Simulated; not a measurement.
# La3As3Ge2Zr2Se2, a composed functional: a self-consistent calculation at fixed positions

Program: an electronic-structure code (development build), plane waves with its own PAW datasets. The cell is a stack of two films. It was generated, and needn't be a real material.

## Input

Lengths are in Å, energies in eV and positions fractional. Keys for the starting density, mixing and convergence are left out.

```yaml
crystal:
  lattice:
    - [3.960825, -0.094939, -0.061569]
    - [0.094939, -3.888729, -0.022483]
    - [-0.276143, 0.100839, 16.416608]
  atoms:
    - { symbol: La, position: [0.507884, 0.803146, 0.093663] }
    - { symbol: La, position: [0.981414, 0.226111, 0.285525] }
    - { symbol: La, position: [0.45899, 0.804472, 0.480957] }
    - { symbol: As, position: [0.027729, 0.251529, 0.094878] }
    - { symbol: As, position: [0.4948, 0.793635, 0.285377] }
    - { symbol: As, position: [0.991039, 0.258758, 0.479369] }
    - { symbol: Ge, position: [0.69708, 0.653661, 0.787454] }
    - { symbol: Ge, position: [0.165358, 0.121431, 0.797516] }
    - { symbol: Zr, position: [0.135317, 0.561759, 0.89167] }
    - { symbol: Zr, position: [0.652821, 0.158569, 0.668527] }
    - { symbol: Se, position: [0.178282, 0.636271, 0.625737] }
    - { symbol: Se, position: [0.627996, 0.110001, 0.934179] }
kpoints:
  mp_grid: { grid: [5, 5, 2], shift: [0.0, 0.0, 0.0] }
magnetization:
  spin_polarized: false
scf:
  occupations: { method: fermi_dirac }
  lower_state_search: "off"
hamiltonian:
  pseudopotentials: { kind: paw }
  xc: { exchange: { rpw86: 0.52, rpbe: 0.48 }, correlation: lyp }
basis:
  ecutwfc: 420
```

## Result

- Free energy: -61484.2226 eV per cell, -5123.6852 eV per atom (its zero depends on the PAW datasets)
- Energy extrapolated to zero smearing: -61484.1432 eV per cell
- Valence electrons: 162
- k-points at the start of the run: 26
- Spin: not polarised

Electrons near each atom are the smooth valence density's integral over a sphere (radii in Å: La 1.40, As 1.40, Ge 1.40, Zr 1.40, Se 1.40). The spheres may overlap, only waves up to 11 Å⁻¹ are summed, and the values aren't ionic charges.

| Atom | Electrons |
|---|---|
| La 1 | 8.50 |
| La 2 | 8.49 |
| La 3 | 8.55 |
| As 4 | 14.50 |
| As 5 | 14.56 |
| As 6 | 14.51 |
| Ge 7 | 13.37 |
| Ge 8 | 13.47 |
| Zr 9 | 10.46 |
| Zr 10 | 10.07 |
| Se 11 | 15.26 |
| Se 12 | 15.27 |

Long-wave Fourier components of the smooth valence density, as its integral over the cell times exp(-iG·r), in electrons:

| h k l | d, Å | Re | Im |
|---|---|---|---|
| 0 0 1 | 16.410 | 4.22 | 19.5 |
| 0 0 2 | 8.205 | -5.61 | 4.94 |
| 0 0 3 | 5.470 | -8.86 | 2.12 |
| 0 0 4 | 4.102 | 0.41 | -14.4 |
| 1 0 0 | 3.956 | 5.27 | -3.24 |
| 0 1 0 | 3.885 | 7.42 | -7.53 |
| 1 0 -1 | 3.874 | -5.68 | 4.34 |
| 1 0 1 | 3.818 | -4.15 | 11.0 |
| 0 1 -1 | 3.790 | 7.57 | -2.63 |
| 0 1 1 | 3.772 | 7.02 | -15.3 |
| 1 0 -2 | 3.609 | 17.6 | 7.07 |
| 0 1 -2 | 3.526 | -0.25 | -23.9 |
| 1 0 2 | 3.520 | 1.46 | -9.29 |
| 0 1 2 | 3.497 | 1.01 | -9.87 |

This state isn't known to be the ground state.
